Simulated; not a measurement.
# RbK3Ge2F12, a composed functional: a self-consistent calculation at fixed positions

Program: an electronic-structure code (development build), plane waves with its own PAW datasets. The cell is a crystal's, with a point defect. It was generated, and needn't be a real material.

## Input

Lengths are in Å, energies in eV and positions fractional. Keys for the starting density, mixing and convergence are left out.

```yaml
crystal:
  lattice:
    - [2.815544, 4.917726, 0.002248]
    - [-2.834627, 4.930892, 4.715483]
    - [2.824458, -4.920725, 4.698696]
  atoms:
    - { symbol: Rb, position: [0.336313, 0.511988, 0.183891] }
    - { symbol: K, position: [0.341728, 0.01413, 0.682538] }
    - { symbol: K, position: [0.659211, 0.980462, 0.315734] }
    - { symbol: K, position: [0.676676, 0.481368, 0.820398] }
    - { symbol: Ge, position: [0.988425, 0.008684, 0.995063] }
    - { symbol: Ge, position: [0.994717, 0.501905, 0.498759] }
    - { symbol: F, position: [0.145483, 0.965085, 0.254522] }
    - { symbol: F, position: [0.15001, 0.45388, 0.756789] }
    - { symbol: F, position: [0.152124, 0.189737, 0.033596] }
    - { symbol: F, position: [0.149661, 0.684591, 0.534911] }
    - { symbol: F, position: [0.696863, 0.190071, 0.032888] }
    - { symbol: F, position: [0.696781, 0.683835, 0.543768] }
    - { symbol: F, position: [0.84349, 0.531566, 0.233655] }
    - { symbol: F, position: [0.865078, 0.033038, 0.740304] }
    - { symbol: F, position: [0.29202, 0.313305, 0.467718] }
    - { symbol: F, position: [0.287126, 0.815358, 0.960279] }
    - { symbol: F, position: [0.855975, 0.317873, 0.466623] }
    - { symbol: F, position: [0.850482, 0.814965, 0.964023] }
kpoints:
  mp_grid: { grid: [4, 3, 3], shift: [0.0, 0.5, 0.5] }
magnetization:
  spin_polarized: false
scf:
  occupations: { method: fermi_dirac }
  lower_state_search: "off"
hamiltonian:
  pseudopotentials: { kind: paw }
  xc: { exchange: r2scan, correlation: pbe }
total_charge: 2
basis:
  ecutwfc: 500
```

## Result

- Free energy: -26248.4499 eV per cell, -1458.2472 eV per atom (its zero depends on the PAW datasets)
- Energy extrapolated to zero smearing: -26248.1898 eV per cell
- Valence electrons: 146
- k-points at the start of the run: 19
- Spin: not polarised

Electrons near each atom are the smooth valence density's integral over a sphere (radii in Å: Rb 1.40, K 1.40, Ge 1.40, F 0.96). The spheres may overlap, only waves up to 11 Å⁻¹ are summed, and the values aren't ionic charges.

| Atom | Electrons |
|---|---|
| Rb 1 | 7.46 |
| K 2 | 7.78 |
| K 3 | 7.78 |
| K 4 | 7.79 |
| Ge 5 | 15.35 |
| Ge 6 | 15.33 |
| F 7 | 6.70 |
| F 8 | 6.71 |
| F 9 | 6.70 |
| F 10 | 6.70 |
| F 11 | 6.74 |
| F 12 | 6.71 |
| F 13 | 6.70 |
| F 14 | 6.75 |
| F 15 | 6.71 |
| F 16 | 6.68 |
| F 17 | 6.73 |
| F 18 | 6.69 |

Long-wave Fourier components of the smooth valence density, as its integral over the cell times exp(-iG·r), in electrons:

| h k l | d, Å | Re | Im |
|---|---|---|---|
| 0 1 0 | 6.801 | -0.15 | -1.30 |
| 0 0 1 | 6.781 | 0.44 | 1.34 |
| 1 1 -1 | 4.922 | 32.5 | 0.49 |
| 0 1 -1 | 4.903 | 32.2 | -1.32 |
| 1 0 0 | 4.891 | 32.4 | 1.26 |
| 1 1 0 | 4.857 | -1.04 | -1.70 |
| 1 0 -1 | 4.853 | 0.07 | 0.29 |
| 0 1 1 | 4.707 | 27.5 | -0.79 |
| 1 2 -1 | 3.464 | 0.41 | -1.50 |
| 1 1 -2 | 3.457 | 0.90 | -0.33 |
| 1 -1 0 | 3.441 | 0.17 | -0.40 |
| 1 0 1 | 3.437 | 1.04 | 1.91 |
| 1 2 0 | 3.405 | 23.5 | 2.52 |
| 0 2 0 | 3.401 | 29.7 | 1.16 |

This state isn't known to be the ground state.
